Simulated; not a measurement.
# Pr2Cl2B2, PBE: a self-consistent calculation at fixed positions

Program: an electronic-structure code (development build), plane waves with its own PAW datasets. The cell is a known structure type with other elements put in, at an estimated volume. It was generated, and needn't be a real material.

## Input

Lengths are in Å, energies in eV and positions fractional. Keys for the starting density, mixing and convergence are left out.

```yaml
crystal:
  lattice:
    - [4.018751, 0.0, 0.0]
    - [0.0, 4.018751, 0.0]
    - [0.0, 0.0, 6.71427443]
  atoms:
    - { symbol: Pr, position: [0.25, 0.25, 0.17558] }
    - { symbol: Pr, position: [0.75, 0.75, 0.82442] }
    - { symbol: Cl, position: [0.25, 0.25, 0.62991] }
    - { symbol: Cl, position: [0.75, 0.75, 0.37009] }
    - { symbol: B, position: [0.75, 0.25, 0.0] }
    - { symbol: B, position: [0.25, 0.75, 0.0] }
kpoints:
  mp_grid: { grid: [5, 5, 3], shift: [0.5, 0.5, 0.0] }
magnetization:
  spin_polarized: true
scf:
  occupations: { method: fermi_dirac }
hamiltonian:
  pseudopotentials: { kind: paw }
  xc: pbe
basis:
  ecutwfc: 420
```

## Result

- Free energy: -16341.3908 eV per cell, -2723.5651 eV per atom (its zero depends on the PAW datasets)
- Energy extrapolated to zero smearing: -16341.2156 eV per cell
- Valence electrons: 46
- k-points at the start of the run: 38 (the crystal's symmetry wasn't imposed)
- Spin: collinear
- Total spin moment of the cell: about 0.0 μB

Electrons near each atom are the smooth valence density's integral over a sphere (radii in Å: Pr 1.40, Cl 1.28, B 1.15). The spheres may overlap, only waves up to 11 Å⁻¹ are summed, and the values aren't ionic charges. The spin moments are the program's own, from other spheres that don't overlap.

| Atom | Electrons | Spin moment, μB |
|---|---|---|
| Pr 1 | 10.75 | -1.35 |
| Pr 2 | 10.75 | 1.34 |
| Cl 3 | 6.21 | -0.03 |
| Cl 4 | 6.21 | 0.03 |
| B 5 | 2.90 | 0.00 |
| B 6 | 2.90 | 0.00 |

Long-wave Fourier components of the smooth valence density, as its integral over the cell times exp(-iG·r), in electrons:

| h k l | d, Å | Re | Im |
|---|---|---|---|
| 0 0 1 | 6.714 | 6.65 | 0.00 |
| 0 1 1 | 3.448 | -5.81 | 0.00 |
| 0 1 -1 | 3.448 | 5.81 | 0.00 |
| 1 0 1 | 3.448 | -5.81 | 0.00 |
| 1 0 -1 | 3.448 | 5.81 | 0.00 |
| 0 0 2 | 3.357 | -4.48 | 0.00 |
| 1 1 0 | 2.842 | -14.2 | 0.00 |
| 1 -1 0 | 2.842 | 14.2 | 0.00 |
| 1 1 1 | 2.617 | 2.03 | 0.00 |
| 1 1 -1 | 2.617 | 2.03 | 0.00 |
| 1 -1 1 | 2.617 | -2.03 | 0.00 |
| 1 -1 -1 | 2.617 | -2.03 | 0.00 |
| 0 1 2 | 2.576 | -12.5 | 0.00 |
| 0 1 -2 | 2.576 | 12.5 | 0.00 |

This state isn't known to be the ground state. An open f shell has many self-consistent states, and a run often ends in a higher one.
